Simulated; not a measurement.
# BAs, a composed functional: a self-consistent calculation at fixed positions

Program: an electronic-structure code (development build), plane waves with its own PAW datasets. The cell is strained, with displaced atoms. It was generated, and needn't be a real material.

## Input

Lengths are in Å, energies in eV and positions fractional. Keys for the starting density, mixing and convergence are left out.

```yaml
crystal:
  lattice:
    - [0.00625, 2.431672, 2.409148]
    - [2.426848, -0.006085, 2.421483]
    - [2.422746, 2.439906, -0.001983]
  atoms:
    - { symbol: B, position: [0.981708, 0.001228, 0.006214] }
    - { symbol: As, position: [0.256646, 0.253169, 0.235695] }
kpoints:
  mp_grid: { grid: [6, 6, 6], shift: [0.0, 0.0, 0.5] }
magnetization:
  spin_polarized: false
scf:
  occupations: { method: fermi_dirac }
  lower_state_search: "off"
hamiltonian:
  pseudopotentials: { kind: paw }
  xc: { exchange: { pbe: 0.33, b88: 0.67 }, correlation: lyp }
basis:
  ecutwfc: 420
```

## Result

- Free energy: -5019.2669 eV per cell, -2509.6334 eV per atom (its zero depends on the PAW datasets)
- Energy extrapolated to zero smearing: -5019.2669 eV per cell
- Valence electrons: 18
- k-points at the start of the run: 108
- Spin: not polarised

Electrons near each atom are the smooth valence density's integral over a sphere (radii in Å: B 1.15, As 1.40). The spheres may overlap, only waves up to 11 Å⁻¹ are summed, and the values aren't ionic charges.

| Atom | Electrons |
|---|---|
| B 1 | 2.99 |
| As 2 | 14.52 |

Long-wave Fourier components of the smooth valence density, as its integral over the cell times exp(-iG·r), in electrons:

| h k l | d, Å | Re | Im |
|---|---|---|---|
| 0 1 0 | 2.809 | 1.13 | -9.66 |
| 0 0 1 | 2.803 | 2.17 | -9.63 |
| 1 1 1 | 2.800 | 1.04 | 9.71 |
| 1 0 0 | 2.790 | 0.91 | -9.46 |
| 1 0 1 | 2.439 | -7.70 | -0.34 |
| 0 1 1 | 2.422 | -7.65 | -0.64 |
| 1 1 0 | 2.416 | -7.65 | 0.62 |
| 0 1 -1 | 1.722 | 6.26 | -0.66 |
| 1 1 2 | 1.719 | 6.24 | 0.72 |
| 1 -1 0 | 1.718 | 6.23 | -0.10 |
| 1 2 1 | 1.714 | 6.24 | 0.06 |
| 2 1 1 | 1.711 | 6.20 | -0.04 |
| 1 0 -1 | 1.707 | 6.15 | -0.75 |
| 1 -1 1 | 1.471 | 0.30 | -4.88 |

This state isn't known to be the ground state.
